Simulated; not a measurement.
# Br4Sc2, r2SCAN: a self-consistent calculation at fixed positions

Program: an electronic-structure code (development build), plane waves with its own PAW datasets. The cell is a known structure type with other elements put in, at an estimated volume. It was generated, and needn't be a real material.

## Input

Lengths are in Å, energies in eV and positions fractional. Keys for the starting density, mixing and convergence are left out.

```yaml
crystal:
  lattice:
    - [0.0, 0.0, 5.883099]
    - [5.910695, 0.0, 0.0]
    - [2.955347, 5.521708, -2.94155]
  atoms:
    - { symbol: Br, position: [0.11501, 0.09919, 0.23002] }
    - { symbol: Br, position: [0.88499, 0.90081, 0.76998] }
    - { symbol: Br, position: [0.38499, 0.32921, 0.76998] }
    - { symbol: Br, position: [0.61501, 0.67079, 0.23002] }
    - { symbol: Sc, position: [0.25, 0.0, 0.0] }
    - { symbol: Sc, position: [0.75, 0.0, 0.0] }
kpoints:
  mp_grid: { grid: [4, 4, 3], shift: [0.5, 0.0, 0.0] }
magnetization:
  spin_polarized: false
scf:
  occupations: { method: fermi_dirac }
  lower_state_search: "off"
hamiltonian:
  pseudopotentials: { kind: paw }
  xc: r2scan
basis:
  ecutwfc: 500
```

## Result

- Free energy: -15458.3814 eV per cell, -2576.3969 eV per atom (its zero depends on the PAW datasets)
- Energy extrapolated to zero smearing: -15458.3041 eV per cell
- Valence electrons: 50
- k-points at the start of the run: 24
- Spin: not polarised

Electrons near each atom are the smooth valence density's integral over a sphere (radii in Å: Br 1.40, Sc 1.40). The spheres may overlap, only waves up to 11 Å⁻¹ are summed, and the values aren't ionic charges.

| Atom | Electrons |
|---|---|
| Br 1 | 6.37 |
| Br 2 | 6.37 |
| Br 3 | 6.37 |
| Br 4 | 6.37 |
| Sc 5 | 10.40 |
| Sc 6 | 10.40 |

Long-wave Fourier components of the smooth valence density, as its integral over the cell times exp(-iG·r), in electrons:

| h k l | d, Å | Re | Im |
|---|---|---|---|
| 0 0 1 | 5.522 | 20.8 | 0.00 |
| 0 1 0 | 5.211 | 21.2 | 0.00 |
| 0 1 1 | 5.211 | 21.2 | 0.00 |
| 1 1 -1 | 3.328 | 13.3 | 0.00 |
| 1 -1 -2 | 3.328 | -13.3 | 0.00 |
| 1 1 1 | 3.328 | -13.3 | 0.00 |
| 1 -1 0 | 3.328 | 13.3 | 0.00 |
| 0 1 2 | 3.125 | 11.9 | 0.00 |
| 0 1 -1 | 3.125 | 11.9 | 0.00 |
| 0 2 1 | 2.955 | 2.89 | 0.00 |
| 2 0 -1 | 2.942 | -1.38 | 0.00 |
| 0 0 2 | 2.761 | 2.80 | 0.00 |
| 0 2 0 | 2.606 | 10.5 | 0.00 |
| 0 2 2 | 2.606 | 10.5 | 0.00 |

This state isn't known to be the ground state.
